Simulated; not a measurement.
# Au3RbSe2, PBE: a self-consistent calculation at fixed positions

Program: an electronic-structure code (development build), plane waves with its own PAW datasets. The cell is a slab in vacuum. It was generated, and needn't be a real material.

## Input

Lengths are in Å, energies in eV and positions fractional. Keys for the starting density, mixing and convergence are left out.

```yaml
crystal:
  lattice:
    - [6.417165, 0.0, 0.0]
    - [-2.992964, -5.265878, 0.0]
    - [0.0, 0.0, 17.497827]
  atoms:
    - { symbol: Au, position: [0.017828, 0.469617, 0.249603] }
    - { symbol: Au, position: [0.51712, 0.980458, 0.246215] }
    - { symbol: Au, position: [0.501182, 0.455514, 0.245253] }
    - { symbol: Rb, position: [0.005686, 0.9949, 0.103249] }
    - { symbol: Se, position: [0.334359, 0.65268, 0.044423] }
    - { symbol: Se, position: [0.68203, 0.319452, 0.154201] }
kpoints:
  mp_grid: { grid: [3, 4, 1], shift: [0.0, 0.5, 0.0] }
magnetization:
  spin_polarized: false
scf:
  occupations: { method: fermi_dirac }
  lower_state_search: "off"
hamiltonian:
  pseudopotentials: { kind: paw }
  xc: pbe
basis:
  ecutwfc: 420
```

## Result

- Free energy: -53651.2906 eV per cell, -8941.8818 eV per atom (its zero depends on the PAW datasets)
- Energy extrapolated to zero smearing: -53651.1058 eV per cell
- Valence electrons: 98
- k-points at the start of the run: 6
- Spin: not polarised

Electrons near each atom are the smooth valence density's integral over a sphere (radii in Å: Au 1.40, Rb 1.40, Se 1.40). The spheres may overlap, only waves up to 11 Å⁻¹ are summed, and the values aren't ionic charges.

| Atom | Electrons |
|---|---|
| Au 1 | 17.66 |
| Au 2 | 17.72 |
| Au 3 | 17.75 |
| Rb 4 | 7.44 |
| Se 5 | 14.64 |
| Se 6 | 15.15 |

Long-wave Fourier components of the smooth valence density, as the integral over the cell of the density times exp(-iG·r), in electrons:

| h k l | d, Å | Re | Im |
|---|---|---|---|
| 0 0 1 | 17.498 | 32.1 | -78.7 |
| 0 0 2 | 8.749 | -43.8 | -31.9 |
| 0 0 3 | 5.833 | -9.63 | 29.1 |
| 1 0 0 | 5.579 | -22.6 | 0.28 |
| 1 -1 0 | 5.380 | -23.9 | 5.75 |
| 1 0 1 | 5.315 | 1.28 | 14.1 |
| 1 0 -1 | 5.315 | -12.6 | -23.4 |
| 0 1 0 | 5.266 | -22.6 | -6.35 |
| 1 -1 1 | 5.142 | -6.89 | 26.3 |
| 1 -1 -1 | 5.142 | -3.94 | -14.6 |
| 0 1 1 | 5.043 | -18.3 | 22.0 |
| 0 1 -1 | 5.043 | 6.45 | -14.1 |
| 1 0 2 | 4.704 | 18.2 | -9.95 |
| 1 0 -2 | 4.704 | 8.17 | -18.7 |

This state isn't known to be the ground state.
